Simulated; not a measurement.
# Mg6Ir2, r2SCAN: a self-consistent calculation at fixed positions

Program: an electronic-structure code (development build), plane waves with its own PAW datasets. The cell is strained, with displaced atoms. It was generated, and needn't be a real material.

## Input

Lengths are in Å, energies in eV and positions fractional. Keys for the starting density, mixing and convergence are left out.

```yaml
crystal:
  lattice:
    - [4.46479, -0.001033, -0.001175]
    - [-2.23329, 3.869926, -0.001533]
    - [-0.002125, -0.00443, 8.071639]
  atoms:
    - { symbol: Mg, position: [0.3505, 0.649584, 0.579925] }
    - { symbol: Mg, position: [0.669566, 0.323395, 0.078171] }
    - { symbol: Mg, position: [0.323232, 0.667368, 0.91931] }
    - { symbol: Mg, position: [0.681385, 0.350399, 0.419259] }
    - { symbol: Mg, position: [0.032179, 0.018153, 0.26538] }
    - { symbol: Mg, position: [0.973, 0.000448, 0.763449] }
    - { symbol: Ir, position: [0.29855, 0.632062, 0.252715] }
    - { symbol: Ir, position: [0.650301, 0.317428, 0.747693] }
kpoints:
  mp_grid: { grid: [5, 5, 3], shift: [0.0, 0.0, 0.0] }
magnetization:
  spin_polarized: false
scf:
  occupations: { method: fermi_dirac }
  lower_state_search: "off"
hamiltonian:
  pseudopotentials: { kind: paw }
  xc: r2scan
basis:
  ecutwfc: 500
```

## Result

- Free energy: -35458.0563 eV per cell, -4432.2570 eV per atom (its zero depends on the PAW datasets)
- Energy extrapolated to zero smearing: -35458.0052 eV per cell
- Valence electrons: 94
- k-points at the start of the run: 38
- Spin: not polarised

Electrons near each atom are the smooth valence density's integral over a sphere (radii in Å: Mg 1.40, Ir 1.40). The spheres may overlap, only waves up to 11 Å⁻¹ are summed, and the values aren't ionic charges.

| Atom | Electrons |
|---|---|
| Mg 1 | 9.16 |
| Mg 2 | 9.13 |
| Mg 3 | 9.15 |
| Mg 4 | 9.19 |
| Mg 5 | 9.38 |
| Mg 6 | 9.32 |
| Ir 7 | 16.15 |
| Ir 8 | 16.13 |

Long-wave Fourier components of the smooth valence density, as its integral over the cell times exp(-iG·r), in electrons:

| h k l | d, Å | Re | Im |
|---|---|---|---|
| 0 0 1 | 8.072 | -0.57 | 0.10 |
| 0 0 2 | 4.036 | -23.9 | 3.15 |
| 0 1 0 | 3.869 | -14.5 | -3.33 |
| 1 -1 0 | 3.868 | -11.9 | 1.32 |
| 1 0 0 | 3.866 | -10.7 | -1.42 |
| 0 1 -1 | 3.491 | -4.07 | -3.09 |
| 1 0 -1 | 3.489 | 10.9 | 3.37 |
| 1 -1 1 | 3.488 | 3.06 | 0.23 |
| 1 -1 -1 | 3.488 | -7.40 | -1.03 |
| 0 1 1 | 3.488 | 7.44 | 2.76 |
| 1 0 1 | 3.486 | -9.75 | -4.23 |
| 0 1 -2 | 2.795 | -10.2 | 0.23 |
| 1 0 -2 | 2.793 | -13.2 | -1.70 |
| 1 -1 2 | 2.793 | -10.8 | 0.97 |

This state isn't known to be the ground state.
